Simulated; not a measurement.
# Cr2Te2, PBE with spin-orbit coupling: a self-consistent calculation at fixed positions

Program: an electronic-structure code (development build), plane waves with its own PAW datasets. The cell is a known structure type with other elements put in, at an estimated volume, with no exact symmetry. It was generated, and needn't be a real material.

## Input

Lengths are in Å, energies in eV and positions fractional. Keys for the starting density, mixing and convergence are left out.

```yaml
crystal:
  lattice:
    - [3.898527, -0.050211, 0.018828]
    - [-1.992748, 3.366174, -0.043471]
    - [0.028813, -0.060182, 5.974484]
  atoms:
    - { symbol: Cr, position: [0.038616, 0.04278, 0.968767], spin: 2.08, spin_axis: [0.0, 0.0, 1.0] }
    - { symbol: Cr, position: [0.991277, 0.039391, 0.473086], spin: 2.08, spin_axis: [0.96249, 0.0, 0.27132] }
    - { symbol: Te, position: [0.332032, 0.596637, 0.27583] }
    - { symbol: Te, position: [0.655533, 0.339549, 0.790064] }
kpoints:
  mp_grid: { grid: [5, 5, 3], shift: [0.5, 0.0, 0.5] }
magnetization:
  noncollinear: true
  spin_orbit: true
scf:
  occupations: { method: fermi_dirac }
hamiltonian:
  pseudopotentials: { kind: paw_fr }
  xc: pbe
basis:
  ecutwfc: 420
```

## Result

The moments were held by a constraint that the input above leaves out: spin_locking {"lock_directions": true}.

- Free energy: -20718.8238 eV per cell, -5179.7059 eV per atom (its zero depends on the PAW datasets)
- Energy extrapolated to zero smearing: -20718.7678 eV per cell
- Valence electrons: 60
- k-points at the start of the run: 75
- Spin: spinor wavefunctions
- Total spin moment of the cell: about (2.9, 0.0, 3.6) μB

Electrons near each atom are the smooth valence density's integral over a sphere (radii in Å: Cr 1.40, Te 1.40). The spheres may overlap, only waves up to 11 Å⁻¹ are summed, and the values aren't ionic charges. The spin moments are the program's own, under a smooth weight round each atom that overlaps its neighbours', so an atom can show some of a neighbour's spin and they needn't add up to the total.

| Atom | Electrons | Spin moment (x, y, z), μB |
|---|---|---|
| Cr 1 | 13.67 | 0.00, 0.00, 2.41 |
| Cr 2 | 13.61 | 2.47, 0.00, 0.70 |
| Te 3 | 14.50 | 0.04, 0.00, 0.01 |
| Te 4 | 14.44 | -0.01, 0.00, 0.03 |

Long-wave Fourier components of the smooth valence density, as its integral over the cell times exp(-iG·r), in electrons:

| h k l | d, Å | Re | Im |
|---|---|---|---|
| 0 0 1 | 5.973 | 1.14 | 0.08 |
| 1 -1 0 | 3.405 | 14.7 | 4.17 |
| 0 1 0 | 3.340 | 5.57 | -8.04 |
| 1 0 0 | 3.329 | 9.04 | -2.33 |
| 0 0 2 | 2.987 | 0.43 | 14.4 |
| 1 -1 1 | 2.982 | 17.5 | -8.67 |
| 0 1 -1 | 2.940 | -12.9 | -5.91 |
| 1 -1 -1 | 2.935 | -18.1 | -3.67 |
| 1 0 -1 | 2.911 | 13.8 | 0.78 |
| 1 0 1 | 2.905 | -15.5 | 0.15 |
| 0 1 1 | 2.890 | 12.5 | -0.01 |
| 1 -1 2 | 2.266 | 16.8 | 5.12 |
| 0 1 -2 | 2.249 | 19.1 | -3.81 |
| 1 0 -2 | 2.225 | 20.4 | -2.91 |
